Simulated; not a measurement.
# N4C4Na4S4, r2SCAN: a self-consistent calculation at fixed positions

Program: an electronic-structure code (development build), plane waves with its own PAW datasets. The cell is strained, with displaced atoms. It was generated, and needn't be a real material.

## Input

Lengths are in Å, energies in eV and positions fractional. Keys for the starting density, mixing and convergence are left out.

```yaml
crystal:
  lattice:
    - [3.975723, 0.001599, -0.005476]
    - [0.002219, 5.523118, 0.002759]
    - [-0.018018, 0.006541, 13.014021]
  atoms:
    - { symbol: "N", position: [0.248808, 0.705844, 0.064507] }
    - { symbol: "N", position: [0.254075, 0.778881, 0.561301] }
    - { symbol: "N", position: [0.743032, 0.29403, 0.936995] }
    - { symbol: "N", position: [0.733032, 0.2167, 0.433994] }
    - { symbol: C, position: [0.262508, 0.878913, 0.115965] }
    - { symbol: C, position: [0.25027, 0.62335, 0.617559] }
    - { symbol: C, position: [0.739238, 0.116338, 0.885569] }
    - { symbol: C, position: [0.761564, 0.394514, 0.386818] }
    - { symbol: Na, position: [0.245582, 0.931478, 0.389948] }
    - { symbol: Na, position: [0.248365, 0.562176, 0.890932] }
    - { symbol: Na, position: [0.764376, 0.059169, 0.605191] }
    - { symbol: Na, position: [0.744336, 0.439157, 0.106672] }
    - { symbol: S, position: [0.24582, 0.109552, 0.184635] }
    - { symbol: S, position: [0.253274, 0.366229, 0.684759] }
    - { symbol: S, position: [0.764798, 0.879136, 0.814089] }
    - { symbol: S, position: [0.751404, 0.628897, 0.318788] }
kpoints:
  mp_grid: { grid: [5, 3, 2], shift: [0.0, 0.5, 0.5] }
magnetization:
  spin_polarized: false
scf:
  occupations: { method: fermi_dirac }
  lower_state_search: "off"
hamiltonian:
  pseudopotentials: { kind: paw }
  xc: r2scan
basis:
  ecutwfc: 500
```

## Result

- Free energy: -12130.2233 eV per cell, -758.1390 eV per atom (its zero depends on the PAW datasets)
- Energy extrapolated to zero smearing: -12130.2233 eV per cell
- Valence electrons: 96
- k-points at the start of the run: 15
- Spin: not polarised

Electrons near each atom are the smooth valence density's integral over a sphere (radii in Å: N 1.02, C 1.06, Na 1.40, S 1.32). The spheres may overlap, only waves up to 11 Å⁻¹ are summed, and the values aren't ionic charges.

| Atom | Electrons |
|---|---|
| N 1 | 5.37 |
| N 2 | 5.46 |
| N 3 | 5.32 |
| N 4 | 5.38 |
| C 5 | 4.99 |
| C 6 | 4.97 |
| C 7 | 4.82 |
| C 8 | 5.00 |
| Na 9 | 8.32 |
| Na 10 | 8.30 |
| Na 11 | 8.30 |
| Na 12 | 8.30 |
| S 13 | 5.86 |
| S 14 | 5.65 |
| S 15 | 5.75 |
| S 16 | 5.85 |

Long-wave Fourier components of the smooth valence density, as the integral over the cell of the density times exp(-iG·r), in electrons:

| h k l | d, Å | Re | Im |
|---|---|---|---|
| 0 0 1 | 13.014 | -0.15 | -0.15 |
| 0 0 2 | 6.507 | 8.10 | 0.37 |
| 0 1 0 | 5.523 | -0.29 | 0.98 |
| 0 1 1 | 5.086 | -13.4 | -0.59 |
| 0 1 -1 | 5.082 | -14.9 | -0.17 |
| 0 0 3 | 4.338 | 0.05 | -0.50 |
| 0 1 2 | 4.213 | -1.19 | -0.57 |
| 0 1 -2 | 4.209 | -0.68 | 0.28 |
| 1 0 0 | 3.976 | 0.17 | -0.09 |
| 1 0 -1 | 3.805 | -0.70 | -0.69 |
| 1 0 1 | 3.799 | -0.70 | 0.40 |
| 0 1 3 | 3.413 | -2.52 | 0.72 |
| 0 1 -3 | 3.410 | -2.83 | -1.02 |
| 1 0 -2 | 3.397 | 2.08 | 0.78 |

This state isn't known to be the ground state.
